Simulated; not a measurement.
# B2Ba, a composed functional: a self-consistent calculation at fixed positions

Program: an electronic-structure code (development build), plane waves with its own PAW datasets. The cell is a known structure type with other elements put in, then strained and with its atoms displaced. It was generated, and needn't be a real material.

## Input

Lengths are in Å, energies in eV and positions fractional. Keys for the starting density, mixing and convergence are left out.

```yaml
crystal:
  lattice:
    - [1.851299, 3.268676, 0.00991]
    - [-1.8407, 3.262556, -0.028325]
    - [0.050356, -0.014002, 4.975532]
  atoms:
    - { symbol: B, position: [0.316015, 0.351551, 0.460518] }
    - { symbol: B, position: [0.66493, 0.627102, 0.574733] }
    - { symbol: Ba, position: [0.981428, 0.036621, 0.967372] }
kpoints:
  mp_grid: { grid: [4, 4, 2], shift: [0, 0, 0] }
magnetization:
  spin_polarized: false
scf:
  occupations: { method: fermi_dirac }
hamiltonian:
  pseudopotentials: { kind: paw }
  xc: { preset: r2scan0, exx: 0.377 }
basis:
  ecutwfc: 500
```

## Result

The hybrid ran on the mesh above. Its free energy and density were then corrected to a 6×6×4 mesh, by adding the change that an r2SCAN run showed between the two meshes.

- Free energy: -6274.6092 eV per cell, -2091.5364 eV per atom (its zero depends on the PAW datasets)
- Valence electrons: 16
- k-points at the start of the run: 20
- Spin: not polarised

Electrons near each atom are the smooth valence density's integral over a sphere (radii in Å: B 1.15, Ba 1.40). The spheres may overlap, only waves up to 11 Å⁻¹ are summed, and the values aren't ionic charges.

| Atom | Electrons |
|---|---|
| B 1 | 2.28 |
| B 2 | 2.38 |
| Ba 3 | 7.42 |

Long-wave Fourier components of the smooth valence density, as its integral over the cell times exp(-iG·r), in electrons:

| h k l | d, Å | Re | Im |
|---|---|---|---|
| 0 0 1 | 4.975 | 1.90 | 1.81 |
| 1 1 0 | 3.266 | 2.85 | -0.63 |
| 1 0 0 | 3.218 | 2.50 | 0.41 |
| 0 1 0 | 3.209 | 1.86 | -0.98 |
| 1 1 -1 | 2.737 | 2.70 | -0.82 |
| 1 1 1 | 2.723 | 4.30 | 0.26 |
| 0 1 -1 | 2.722 | 4.44 | -0.80 |
| 1 0 1 | 2.721 | 2.85 | 0.82 |
| 1 0 -1 | 2.684 | 4.24 | 0.06 |
| 0 1 1 | 2.672 | 3.29 | -0.13 |
| 0 0 2 | 2.487 | 3.06 | 0.53 |
| 0 1 -2 | 1.986 | 0.12 | -0.88 |
| 1 1 -2 | 1.984 | 1.12 | -0.35 |
| 1 0 2 | 1.982 | 1.08 | 0.42 |

This state isn't known to be the ground state.
